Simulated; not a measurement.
# Se2O6Pb2, PBE: a self-consistent calculation at fixed positions

Program: an electronic-structure code (development build), plane waves with its own PAW datasets. The cell is strained, with displaced atoms. It was generated, and needn't be a real material.

## Input

Lengths are in Å, energies in eV and positions fractional. Keys for the starting density, mixing and convergence are left out.

```yaml
crystal:
  lattice:
    - [4.548908, 0.012576, -0.005413]
    - [0.015265, 5.517817, 0.036726]
    - [-1.879065, 0.037123, 6.337639]
  atoms:
    - { symbol: Se, position: [0.080196, 0.743691, 0.161779] }
    - { symbol: Se, position: [0.899858, 0.254792, 0.848055] }
    - { symbol: O, position: [0.713036, 0.741376, 0.153185] }
    - { symbol: O, position: [0.284857, 0.239916, 0.866659] }
    - { symbol: Pb, position: [0.644504, 0.253017, 0.292118] }
    - { symbol: Pb, position: [0.353132, 0.769773, 0.69172] }
    - { symbol: O, position: [0.195389, 0.523498, 0.322184] }
    - { symbol: O, position: [0.811486, 0.011312, 0.654372] }
    - { symbol: O, position: [0.806435, 0.487392, 0.683635] }
    - { symbol: O, position: [0.213309, 0.97669, 0.325531] }
kpoints:
  mp_grid: { grid: [4, 3, 3], shift: [0.5, 0.0, 0.0] }
magnetization:
  spin_polarized: false
scf:
  occupations: { method: fermi_dirac }
  lower_state_search: "off"
hamiltonian:
  pseudopotentials: { kind: paw }
  xc: pbe
basis:
  ecutwfc: 420
```

## Result

- Free energy: -38150.1441 eV per cell, -3815.0144 eV per atom (its zero depends on the PAW datasets)
- Energy extrapolated to zero smearing: -38150.1441 eV per cell
- Valence electrons: 96
- k-points at the start of the run: 18
- Spin: not polarised

Electrons near each atom are the smooth valence density's integral over a sphere (radii in Å: Se 1.40, O 0.95, Pb 1.40). The spheres may overlap, only waves up to 11 Å⁻¹ are summed, and the values aren't ionic charges.

| Atom | Electrons |
|---|---|
| Se 1 | 17.53 |
| Se 2 | 16.60 |
| O 3 | 5.77 |
| O 4 | 5.69 |
| Pb 5 | 11.72 |
| Pb 6 | 11.75 |
| O 7 | 5.89 |
| O 8 | 5.63 |
| O 9 | 5.79 |
| O 10 | 5.77 |

Long-wave Fourier components of the smooth valence density, as its integral over the cell times exp(-iG·r), in electrons:

| h k l | d, Å | Re | Im |
|---|---|---|---|
| 0 0 1 | 6.335 | 4.95 | -1.57 |
| 0 1 0 | 5.517 | 0.29 | 0.76 |
| 1 0 0 | 4.360 | 13.8 | 0.94 |
| 1 0 -1 | 4.194 | 16.7 | 1.06 |
| 0 1 1 | 4.188 | 11.0 | -0.86 |
| 0 1 -1 | 4.133 | -14.4 | -3.76 |
| 1 1 0 | 3.436 | 16.6 | -0.72 |
| 1 -1 0 | 3.406 | -19.6 | -2.66 |
| 1 -1 -1 | 3.339 | 26.4 | -0.45 |
| 1 1 -1 | 3.339 | -29.7 | -0.28 |
| 1 0 1 | 3.191 | 2.79 | 0.89 |
| 0 0 2 | 3.167 | -33.4 | -0.83 |
| 1 0 -2 | 3.002 | -7.19 | -0.44 |
| 1 1 1 | 2.779 | 18.7 | 0.04 |

This state isn't known to be the ground state.
